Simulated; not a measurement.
# Al6Sb2Ag2, PBE: a self-consistent calculation at fixed positions

Program: an electronic-structure code (development build), plane waves with its own PAW datasets. The cell is a known structure type with other elements put in, at an estimated volume. It was generated, and needn't be a real material.

## Input

Lengths are in Å, energies in eV and positions fractional. Keys for the starting density, mixing and convergence are left out.

```yaml
crystal:
  lattice:
    - [6.035827, 0.0, 0.0]
    - [-3.017914, 5.227181, 0.0]
    - [0.0, -3.484784, 5.748716]
  atoms:
    - { symbol: Al, position: [0.5375, 0.479, 0.7815] }
    - { symbol: Al, position: [0.3025, 0.84, 0.7815] }
    - { symbol: Al, position: [0.9415, 0.244, 0.7815] }
    - { symbol: Al, position: [0.4625, 0.521, 0.2185] }
    - { symbol: Al, position: [0.6975, 0.16, 0.2185] }
    - { symbol: Al, position: [0.0585, 0.756, 0.2185] }
    - { symbol: Sb, position: [0.3404, 0.6808, 0.0212] }
    - { symbol: Sb, position: [0.6596, 0.3192, 0.9788] }
    - { symbol: Ag, position: [0.1312, 0.2624, 0.3936] }
    - { symbol: Ag, position: [0.8688, 0.7376, 0.6064] }
kpoints:
  mp_grid: { grid: [4, 4, 3], shift: [0.0, 0.0, 0.5] }
magnetization:
  spin_polarized: false
scf:
  occupations: { method: fermi_dirac }
  lower_state_search: "off"
hamiltonian:
  pseudopotentials: { kind: paw }
  xc: pbe
basis:
  ecutwfc: 420
```

## Result

- Free energy: -31357.8097 eV per cell, -3135.7810 eV per atom (its zero depends on the PAW datasets)
- Energy extrapolated to zero smearing: -31357.7268 eV per cell
- Valence electrons: 86
- k-points at the start of the run: 26
- Spin: not polarised

Electrons near each atom are the smooth valence density's integral over a sphere (radii in Å: Al 1.40, Sb 1.40, Ag 1.40). The spheres may overlap, only waves up to 11 Å⁻¹ are summed, and the values aren't ionic charges.

| Atom | Electrons |
|---|---|
| Al 1 | 2.64 |
| Al 2 | 2.64 |
| Al 3 | 2.64 |
| Al 4 | 2.64 |
| Al 5 | 2.64 |
| Al 6 | 2.64 |
| Sb 7 | 14.34 |
| Sb 8 | 14.34 |
| Ag 9 | 18.23 |
| Ag 10 | 18.23 |

Long-wave Fourier components of the smooth valence density, as its integral over the cell times exp(-iG·r), in electrons:

| h k l | d, Å | Re | Im |
|---|---|---|---|
| 0 0 1 | 5.749 | 0.96 | 0.00 |
| 0 1 -1 | 5.003 | 7.88 | 0.00 |
| 1 0 0 | 5.003 | 7.89 | 0.00 |
| 1 -1 0 | 5.003 | 7.89 | 0.00 |
| 0 1 0 | 4.470 | -13.3 | 0.00 |
| 1 -1 1 | 4.470 | -13.3 | 0.00 |
| 1 0 -1 | 4.470 | -13.3 | 0.00 |
| 0 1 -2 | 3.326 | -38.8 | 0.00 |
| 1 0 1 | 3.326 | -38.8 | 0.00 |
| 1 -1 -1 | 3.326 | -38.8 | 0.00 |
| 1 1 -1 | 3.018 | 41.9 | 0.00 |
| 1 -2 1 | 3.018 | 41.9 | 0.00 |
| 2 -1 0 | 3.018 | 41.9 | 0.00 |
| 1 -1 2 | 2.879 | -18.6 | 0.00 |

This state isn't known to be the ground state.
